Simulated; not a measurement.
# Ni4As4Se4, r2SCAN: a self-consistent calculation at fixed positions

Program: an electronic-structure code (development build), plane waves with its own PAW datasets. The cell is a slab in vacuum. It was generated, and needn't be a real material.

## Input

Lengths are in Å, energies in eV and positions fractional. Keys for the starting density, mixing and convergence are left out.

```yaml
crystal:
  lattice:
    - [5.805902, 0.0, 0.0]
    - [0.005242, 5.950711, 0.0]
    - [0.0, 0.0, 14.997857]
  atoms:
    - { symbol: Ni, position: [0.951873, 0.020108, 0.207043] }
    - { symbol: Ni, position: [0.512718, 0.442482, 0.206536] }
    - { symbol: Ni, position: [0.026285, 0.532766, 0.043542] }
    - { symbol: Ni, position: [0.532538, 0.031581, 0.016862] }
    - { symbol: As, position: [0.659411, 0.579264, 0.057611] }
    - { symbol: As, position: [0.127651, 0.920649, 0.355735] }
    - { symbol: As, position: [0.409569, 0.123408, 0.178627] }
    - { symbol: As, position: [0.824356, 0.365376, 0.244077] }
    - { symbol: Se, position: [0.348127, 0.398794, 0.385824] }
    - { symbol: Se, position: [0.886452, 0.161371, 0.072093] }
    - { symbol: Se, position: [0.684471, 0.843605, 0.270453] }
    - { symbol: Se, position: [0.090624, 0.588216, 0.177146] }
kpoints:
  mp_grid: { grid: [3, 3, 1], shift: [0.0, 0.5, 0.0] }
magnetization:
  spin_polarized: false
scf:
  occupations: { method: fermi_dirac }
  lower_state_search: "off"
hamiltonian:
  pseudopotentials: { kind: paw }
  xc: r2scan
basis:
  ecutwfc: 500
```

## Result

- Free energy: -64744.0398 eV per cell, -5395.3367 eV per atom (its zero depends on the PAW datasets)
- Energy extrapolated to zero smearing: -64743.9259 eV per cell
- Valence electrons: 196
- k-points at the start of the run: 5
- Spin: not polarised

Electrons near each atom are the smooth valence density's integral over a sphere (radii in Å: Ni 1.38, As 1.40, Se 1.40). The spheres may overlap, only waves up to 11 Å⁻¹ are summed, and the values aren't ionic charges.

| Atom | Electrons |
|---|---|
| Ni 1 | 18.24 |
| Ni 2 | 18.47 |
| Ni 3 | 17.98 |
| Ni 4 | 17.21 |
| As 5 | 14.00 |
| As 6 | 13.52 |
| As 7 | 14.18 |
| As 8 | 14.70 |
| Se 9 | 14.65 |
| Se 10 | 15.18 |
| Se 11 | 15.14 |
| Se 12 | 15.44 |

Long-wave Fourier components of the smooth valence density, as its integral over the cell times exp(-iG·r), in electrons:

| h k l | d, Å | Re | Im |
|---|---|---|---|
| 0 0 1 | 14.998 | 62.9 | -132 |
| 0 0 2 | 7.499 | -25.5 | -42.8 |
| 0 1 0 | 5.951 | -6.60 | -15.7 |
| 1 0 0 | 5.806 | 5.00 | 16.4 |
| 0 1 1 | 5.531 | -14.7 | -2.88 |
| 0 1 -1 | 5.531 | 6.12 | -11.2 |
| 1 0 1 | 5.414 | 14.1 | 20.8 |
| 1 0 -1 | 5.414 | -5.52 | 34.5 |
| 0 0 3 | 4.999 | 8.59 | -5.47 |
| 0 1 2 | 4.661 | -14.8 | 11.2 |
| 0 1 -2 | 4.661 | 6.05 | -9.61 |
| 1 0 2 | 4.591 | 18.4 | -14.2 |
| 1 0 -2 | 4.591 | -26.2 | 5.30 |
| 1 1 0 | 4.157 | 0.28 | 17.4 |

This state isn't known to be the ground state.
